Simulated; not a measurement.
# Ru4S8, r2SCAN: a self-consistent calculation at fixed positions

Program: an electronic-structure code (development build), plane waves with its own PAW datasets. The cell is strained, with displaced atoms. It was generated, and needn't be a real material.

## Input

Lengths are in Å, energies in eV and positions fractional. Keys for the starting density, mixing and convergence are left out.

```yaml
crystal:
  lattice:
    - [5.637811, 0.085027, -0.051511]
    - [0.085027, 5.506593, -0.019279]
    - [-0.051511, -0.019279, 5.431502]
  atoms:
    - { symbol: Ru, position: [0.006065, 0.010193, 0.002942] }
    - { symbol: Ru, position: [0.474694, 0.955668, 0.510388] }
    - { symbol: Ru, position: [0.512432, 0.500405, 0.985571] }
    - { symbol: Ru, position: [0.992615, 0.472343, 0.491207] }
    - { symbol: S, position: [0.384525, 0.399313, 0.425901] }
    - { symbol: S, position: [0.153081, 0.61412, 0.898565] }
    - { symbol: S, position: [0.849497, 0.129029, 0.588477] }
    - { symbol: S, position: [0.619761, 0.910201, 0.101465] }
    - { symbol: S, position: [0.640167, 0.555814, 0.570877] }
    - { symbol: S, position: [0.849865, 0.417847, 0.09171] }
    - { symbol: S, position: [0.08184, 0.855064, 0.348952] }
    - { symbol: S, position: [0.370597, 0.137366, 0.848649] }
kpoints:
  mp_grid: { grid: [3, 3, 4], shift: [0.0, 0.0, 0.0] }
magnetization:
  spin_polarized: false
scf:
  occupations: { method: fermi_dirac }
  lower_state_search: "off"
hamiltonian:
  pseudopotentials: { kind: paw }
  xc: r2scan
basis:
  ecutwfc: 500
```

## Result

- Free energy: -30810.4525 eV per cell, -2567.5377 eV per atom (its zero depends on the PAW datasets)
- Energy extrapolated to zero smearing: -30810.4326 eV per cell
- Valence electrons: 112
- k-points at the start of the run: 19
- Spin: not polarised

Electrons near each atom are the smooth valence density's integral over a sphere (radii in Å: Ru 1.40, S 1.32). The spheres may overlap, only waves up to 11 Å⁻¹ are summed, and the values aren't ionic charges.

| Atom | Electrons |
|---|---|
| Ru 1 | 15.70 |
| Ru 2 | 15.56 |
| Ru 3 | 16.02 |
| Ru 4 | 16.07 |
| S 5 | 5.99 |
| S 6 | 5.72 |
| S 7 | 5.73 |
| S 8 | 5.58 |
| S 9 | 6.32 |
| S 10 | 5.99 |
| S 11 | 5.81 |
| S 12 | 5.81 |

Long-wave Fourier components of the smooth valence density, as its integral over the cell times exp(-iG·r), in electrons:

| h k l | d, Å | Re | Im |
|---|---|---|---|
| 1 0 0 | 5.635 | -0.64 | 0.76 |
| 0 1 0 | 5.505 | -2.84 | -0.55 |
| 0 0 1 | 5.431 | -0.87 | 0.95 |
| 1 1 0 | 3.999 | 3.07 | -6.93 |
| 1 0 -1 | 3.947 | -1.13 | 4.78 |
| 1 -1 0 | 3.879 | -0.66 | 0.08 |
| 0 1 -1 | 3.879 | -1.29 | 0.14 |
| 1 0 1 | 3.875 | 2.34 | -3.75 |
| 0 1 1 | 3.853 | 4.23 | -0.59 |
| 1 1 -1 | 3.248 | 30.4 | 4.21 |
| 1 1 1 | 3.193 | 30.6 | 3.99 |
| 1 -1 -1 | 3.169 | 31.3 | -2.76 |
| 1 -1 1 | 3.145 | 31.0 | -2.30 |
| 2 0 0 | 2.817 | 34.8 | 1.87 |

This state isn't known to be the ground state.
